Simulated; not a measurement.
# CoTa, a composed functional: a self-consistent calculation at fixed positions

Program: an electronic-structure code (development build), plane waves with its own PAW datasets. The cell is a known structure type with other elements put in, then strained and with its atoms displaced. It was generated, and needn't be a real material.

## Input

Lengths are in Å, energies in eV and positions fractional. Keys for the starting density, mixing and convergence are left out.

```yaml
crystal:
  lattice:
    - [3.07734, 0.021747, -0.09019]
    - [0.021747, 3.079777, -0.003629]
    - [-0.100678, -0.004051, 3.40025]
  atoms:
    - { symbol: Co, position: [0.482854, 0.519263, 0.501186] }
    - { symbol: Ta, position: [0.115654, 0.973771, 0.976381] }
kpoints:
  mp_grid: { grid: [6, 6, 5], shift: [0.5, 0.5, 0.0] }
magnetization:
  spin_polarized: false
scf:
  occupations: { method: fermi_dirac }
  lower_state_search: "off"
hamiltonian:
  pseudopotentials: { kind: paw }
  xc: { exchange: { b88: 0.11, rpbe: 0.89 }, correlation: lyp }
basis:
  ecutwfc: 420
```

## Result

- Free energy: -15066.7412 eV per cell, -7533.3706 eV per atom (its zero depends on the PAW datasets)
- Energy extrapolated to zero smearing: -15066.6917 eV per cell
- Valence electrons: 30
- k-points at the start of the run: 90
- Spin: not polarised

Electrons near each atom are the smooth valence density's integral over a sphere (radii in Å: Co 1.39, Ta 1.40). The spheres may overlap, only waves up to 11 Å⁻¹ are summed, and the values aren't ionic charges.

| Atom | Electrons |
|---|---|
| Co 1 | 16.89 |
| Ta 2 | 11.21 |

Long-wave Fourier components of the smooth valence density, as its integral over the cell times exp(-iG·r), in electrons:

| h k l | d, Å | Re | Im |
|---|---|---|---|
| 0 0 1 | 3.396 | -6.00 | 1.22 |
| 0 1 0 | 3.079 | -6.10 | 2.70 |
| 1 0 0 | 3.073 | -7.75 | -5.93 |
| 1 0 -1 | 2.348 | 13.7 | -2.26 |
| 0 1 -1 | 2.283 | 15.0 | -1.14 |
| 0 1 1 | 2.279 | 14.7 | -0.01 |
| 1 0 1 | 2.215 | 13.8 | -1.22 |
| 1 1 0 | 2.191 | 13.7 | -2.30 |
| 1 -1 0 | 2.160 | 12.4 | -0.73 |
| 1 1 -1 | 1.878 | -6.69 | -1.91 |
| 1 -1 -1 | 1.857 | -7.12 | -4.62 |
| 1 1 1 | 1.806 | -6.12 | -0.92 |
| 1 -1 1 | 1.790 | -6.35 | -3.70 |
| 0 0 2 | 1.698 | 10.4 | 0.56 |

This state isn't known to be the ground state.
